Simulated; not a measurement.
# Pd2LaAl3, PBE: a self-consistent calculation at fixed positions

Program: an electronic-structure code (development build), plane waves with its own PAW datasets. The cell is strained, with displaced atoms. It was generated, and needn't be a real material.

## Input

Lengths are in Å, energies in eV and positions fractional. Keys for the starting density, mixing and convergence are left out.

```yaml
crystal:
  lattice:
    - [5.449718, 0.032085, 0.012091]
    - [-2.697072, 5.04929, -0.044813]
    - [0.009278, -0.034351, 4.274737]
  atoms:
    - { symbol: Pd, position: [0.373366, 0.770657, 0.026717], spin: 1, spin_axis: [0.73514, 0.39271, -0.55258] }
    - { symbol: Pd, position: [0.654348, 0.326848, 0.932952], spin: 1, spin_axis: [0.40471, -0.37605, -0.83354] }
    - { symbol: La, position: [0.004236, 0.987462, 0.990555] }
    - { symbol: Al, position: [0.527631, 0.0259, 0.481698] }
    - { symbol: Al, position: [0.497208, 0.514685, 0.467898] }
    - { symbol: Al, position: [0.974064, 0.515951, 0.446177] }
kpoints:
  mp_grid: { grid: [4, 4, 4], shift: [0.0, 0.5, 0.5] }
magnetization:
  noncollinear: true
  spin_orbit: false
scf:
  occupations: { method: fermi_dirac, width: 0.013 }
hamiltonian:
  pseudopotentials: { kind: paw }
  xc: pbe
basis:
  ecutwfc: 420
```

## Result

- Free energy: -21812.3113 eV per cell, -3635.3852 eV per atom (its zero depends on the PAW datasets)
- Energy extrapolated to zero smearing: -21812.3101 eV per cell
- Valence electrons: 56
- k-points at the start of the run: 32
- Spin: spinor wavefunctions, with every site's spin moment under 0.01 μB

Electrons near each atom are the smooth valence density's integral over a sphere (radii in Å: Pd 1.40, La 1.40, Al 1.40). The spheres may overlap, only waves up to 11 Å⁻¹ are summed, and the values aren't ionic charges.

| Atom | Electrons |
|---|---|
| Pd 1 | 17.48 |
| Pd 2 | 17.45 |
| La 3 | 8.22 |
| Al 4 | 2.39 |
| Al 5 | 2.10 |
| Al 6 | 2.13 |

Long-wave Fourier components of the smooth valence density, as the integral over the cell of the density times exp(-iG·r), in electrons:

| h k l | d, Å | Re | Im |
|---|---|---|---|
| 0 1 0 | 5.065 | 0.53 | 2.25 |
| 1 0 0 | 4.822 | -13.6 | 2.03 |
| 1 -1 0 | 4.776 | -13.6 | -5.25 |
| 0 0 1 | 4.274 | 29.8 | 2.98 |
| 0 1 -1 | 3.292 | -5.11 | 4.57 |
| 0 1 1 | 3.241 | 8.09 | 0.37 |
| 1 0 -1 | 3.204 | -4.12 | 1.37 |
| 1 -1 1 | 3.203 | -4.23 | -3.27 |
| 1 0 1 | 3.193 | -15.3 | -0.90 |
| 1 -1 -1 | 3.167 | -15.5 | -2.69 |
| 1 1 0 | 2.885 | 21.4 | -7.30 |
| 1 -2 0 | 2.856 | 19.7 | 9.03 |
| 2 -1 0 | 2.725 | 24.2 | 2.19 |
| 0 2 0 | 2.532 | -12.0 | 11.1 |

This state isn't known to be the ground state.
